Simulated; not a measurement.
# Ca2Cd2O8, r2SCAN: a self-consistent calculation at fixed positions

Program: an electronic-structure code (development build), plane waves with its own PAW datasets. The cell is a known structure type with other elements put in, then strained and with its atoms displaced. It was generated, and needn't be a real material.

## Input

Lengths are in Å, energies in eV and positions fractional. Keys for the starting density, mixing and convergence are left out.

```yaml
crystal:
  lattice:
    - [5.277779, 0.002857, -0.001925]
    - [0.003329, 6.147626, 0.006719]
    - [-0.143034, 0.005737, 5.311132]
  atoms:
    - { symbol: Ca, position: [0.990417, 0.166795, 0.248072] }
    - { symbol: Ca, position: [0.007733, 0.815105, 0.745633] }
    - { symbol: Cd, position: [0.49633, 0.306395, 0.760059] }
    - { symbol: Cd, position: [0.496089, 0.697966, 0.241136] }
    - { symbol: O, position: [0.235649, 0.385586, 0.3754] }
    - { symbol: O, position: [0.754954, 0.374523, 0.122059] }
    - { symbol: O, position: [0.760261, 0.625095, 0.618668] }
    - { symbol: O, position: [0.247626, 0.631458, 0.881962] }
    - { symbol: O, position: [0.191744, 0.092619, 0.936922] }
    - { symbol: O, position: [0.78867, 0.091917, 0.535219] }
    - { symbol: O, position: [0.807542, 0.903597, 0.053376] }
    - { symbol: O, position: [0.19046, 0.910396, 0.460043] }
kpoints:
  mp_grid: { grid: [4, 3, 4], shift: [0.5, 0.5, 0.0] }
magnetization:
  spin_polarized: false
scf:
  occupations: { method: methfessel_paxton, width: 0.0417 }
  lower_state_search: "off"
hamiltonian:
  pseudopotentials: { kind: paw }
  xc: r2scan
basis:
  ecutwfc: 500
```

## Result

- Free energy: -24706.0983 eV per cell, -2058.8415 eV per atom (its zero depends on the PAW datasets)
- Energy extrapolated to zero smearing: -24706.0977 eV per cell
- Valence electrons: 108
- k-points at the start of the run: 24
- Spin: not polarised

Electrons near each atom are the smooth valence density's integral over a sphere (radii in Å: Ca 1.40, Cd 1.40, O 0.95). The spheres may overlap, only waves up to 11 Å⁻¹ are summed, and the values aren't ionic charges.

| Atom | Electrons |
|---|---|
| Ca 1 | 9.84 |
| Ca 2 | 10.10 |
| Cd 3 | 18.42 |
| Cd 4 | 18.43 |
| O 5 | 5.40 |
| O 6 | 5.45 |
| O 7 | 5.45 |
| O 8 | 5.50 |
| O 9 | 5.44 |
| O 10 | 5.44 |
| O 11 | 5.45 |
| O 12 | 5.47 |

Long-wave Fourier components of the smooth valence density, as its integral over the cell times exp(-iG·r), in electrons:

| h k l | d, Å | Re | Im |
|---|---|---|---|
| 0 1 0 | 6.148 | -1.55 | 1.07 |
| 0 0 1 | 5.311 | 1.58 | -0.09 |
| 1 0 0 | 5.276 | -9.87 | -0.48 |
| 0 1 1 | 4.023 | 9.39 | -0.78 |
| 0 1 -1 | 4.015 | -11.2 | 0.34 |
| 1 1 0 | 4.006 | 22.5 | 0.93 |
| 1 -1 0 | 4.001 | 20.4 | 0.04 |
| 1 0 -1 | 3.795 | -3.71 | -0.15 |
| 1 0 1 | 3.693 | -0.12 | -0.60 |
| 1 -1 -1 | 3.230 | -37.2 | -0.47 |
| 1 1 -1 | 3.228 | 36.4 | 0.53 |
| 1 1 1 | 3.169 | -33.3 | -1.57 |
| 1 -1 1 | 3.162 | 38.1 | 0.85 |
| 0 2 0 | 3.074 | -20.8 | -0.21 |

This state isn't known to be the ground state.
